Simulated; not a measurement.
# Bi4Mg4Ba2Na, r2SCAN: a self-consistent calculation at fixed positions

Program: an electronic-structure code (development build), plane waves with its own PAW datasets. The cell is a crystal's, with a point defect. It was generated, and needn't be a real material.

## Input

Lengths are in Å, energies in eV and positions fractional. Keys for the starting density, mixing and convergence are left out.

```yaml
crystal:
  lattice:
    - [7.575271, 4.378926, -0.00594]
    - [-2.538282, 4.401775, 0.013983]
    - [2.501646, 4.407933, 8.546927]
  atoms:
    - { symbol: Bi, position: [0.036055, 0.366503, 0.278812] }
    - { symbol: Bi, position: [0.528565, 0.878952, 0.286517] }
    - { symbol: Bi, position: [0.480731, 0.191032, 0.740269] }
    - { symbol: Bi, position: [0.983479, 0.605702, 0.712005] }
    - { symbol: Mg, position: [0.336287, 0.644752, 0.627784] }
    - { symbol: Mg, position: [0.892761, 0.169339, 0.620187] }
    - { symbol: Mg, position: [0.137833, 0.835108, 0.370365] }
    - { symbol: Mg, position: [0.672081, 0.367036, 0.351062] }
    - { symbol: Ba, position: [0.991626, 0.985566, 0.013815] }
    - { symbol: Ba, position: [0.522613, 0.524874, 0.981794] }
    - { symbol: Na, position: [0.695873, 0.594562, 0.540047] }
kpoints:
  mp_grid: { grid: [3, 4, 2], shift: [0.0, 0.5, 0.5] }
magnetization:
  spin_polarized: false
scf:
  occupations: { method: fermi_dirac, width: 0.1022 }
  lower_state_search: "off"
hamiltonian:
  pseudopotentials: { kind: paw }
  xc: r2scan
basis:
  ecutwfc: 500
```

## Result

- Free energy: -70772.9598 eV per cell, -6433.9054 eV per atom (its zero depends on the PAW datasets)
- Energy extrapolated to zero smearing: -70772.8896 eV per cell
- Valence electrons: 129
- k-points at the start of the run: 12
- Spin: not polarised

Electrons near each atom are the smooth valence density's integral over a sphere (radii in Å: Bi 1.40, Mg 1.40, Ba 1.40, Na 1.40). The spheres may overlap, only waves up to 11 Å⁻¹ are summed, and the values aren't ionic charges.

| Atom | Electrons |
|---|---|
| Bi 1 | 13.01 |
| Bi 2 | 12.98 |
| Bi 3 | 13.04 |
| Bi 4 | 13.04 |
| Mg 5 | 8.84 |
| Mg 6 | 8.83 |
| Mg 7 | 8.80 |
| Mg 8 | 8.82 |
| Ba 9 | 7.32 |
| Ba 10 | 7.33 |
| Na 11 | 8.55 |

Long-wave Fourier components of the smooth valence density, as its integral over the cell times exp(-iG·r), in electrons:

| h k l | d, Å | Re | Im |
|---|---|---|---|
| 0 0 1 | 8.543 | -26.5 | 1.33 |
| 1 0 0 | 7.792 | 1.19 | 7.62 |
| 1 0 1 | 7.784 | -1.61 | -7.06 |
| 0 1 1 | 4.878 | 11.3 | -12.0 |
| 0 1 0 | 4.863 | -13.1 | 1.78 |
| 1 0 -1 | 4.776 | -2.76 | -3.29 |
| 1 0 2 | 4.770 | 1.23 | 0.44 |
| 1 1 1 | 4.396 | -26.8 | 10.6 |
| 1 -1 0 | 4.392 | -14.7 | -4.18 |
| 2 0 1 | 4.375 | -19.5 | 6.55 |
| 0 0 2 | 4.271 | -25.4 | -1.33 |
| 1 1 2 | 3.915 | 36.8 | -11.0 |
| 1 -1 -1 | 3.915 | 1.95 | -2.08 |
| 1 1 0 | 3.902 | 8.05 | -7.48 |

This state isn't known to be the ground state.
